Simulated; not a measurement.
# Au2ScAl, a composed functional: a self-consistent calculation at fixed positions

Program: an electronic-structure code (development build), plane waves with its own PAW datasets. The cell is a known structure type with other elements put in, at an estimated volume. It was generated, and needn't be a real material.

## Input

Lengths are in Å, energies in eV and positions fractional. Keys for the starting density, mixing and convergence are left out.

```yaml
crystal:
  lattice:
    - [0.0, 3.283489, 3.283489]
    - [3.283489, 0.0, 3.283489]
    - [3.283489, 3.283489, 0.0]
  atoms:
    - { symbol: Au, position: [0.25, 0.25, 0.25] }
    - { symbol: Au, position: [0.75, 0.75, 0.75] }
    - { symbol: Sc, position: [0.5, 0.5, 0.5] }
    - { symbol: Al, position: [0.0, 0.0, 0.0] }
kpoints:
  mp_grid: { grid: [3, 3, 3], shift: [0, 0, 0] }
magnetization:
  spin_polarized: false
scf:
  occupations: { method: cold, width: 0.0568 }
hamiltonian:
  pseudopotentials: { kind: paw }
  xc: { preset: r2scan0, exx: 0.262 }
basis:
  ecutwfc: 500
```

## Result

The hybrid ran on the mesh above. Its free energy and density were then corrected to a 5×5×5 mesh, by adding the change that an r2SCAN run showed between the two meshes.

- Free energy: -29003.7487 eV per cell, -7250.9372 eV per atom (its zero depends on the PAW datasets)
- Valence electrons: 52
- k-points at the start of the run: 4
- Spin: not polarised

Electrons near each atom are the smooth valence density's integral over a sphere (radii in Å: Au 1.40, Sc 1.40, Al 1.40). The spheres may overlap, only waves up to 11 Å⁻¹ are summed, and the values aren't ionic charges.

| Atom | Electrons |
|---|---|
| Au 1 | 18.02 |
| Au 2 | 18.02 |
| Sc 3 | 9.50 |
| Al 4 | 1.97 |

Long-wave Fourier components of the smooth valence density, as its integral over the cell times exp(-iG·r), in electrons:

| h k l | d, Å | Re | Im |
|---|---|---|---|
| 0 0 1 | 3.791 | -6.42 | 0.00 |
| 0 1 0 | 3.791 | -6.42 | 0.00 |
| 1 0 0 | 3.791 | -6.42 | 0.00 |
| 1 1 1 | 3.791 | -6.42 | 0.00 |
| 0 1 1 | 3.284 | -18.0 | 0.00 |
| 1 0 1 | 3.284 | -18.0 | 0.00 |
| 1 1 0 | 3.284 | -18.0 | 0.00 |
| 1 2 1 | 2.322 | 22.4 | 0.00 |
| 2 1 1 | 2.322 | 22.4 | 0.00 |
| 0 1 -1 | 2.322 | 22.4 | 0.00 |
| 1 0 -1 | 2.322 | 22.4 | 0.00 |
| 1 1 2 | 2.322 | 22.4 | 0.00 |
| 1 -1 0 | 2.322 | 22.4 | 0.00 |
| 0 1 2 | 1.980 | -4.13 | 0.00 |

This state isn't known to be the ground state.
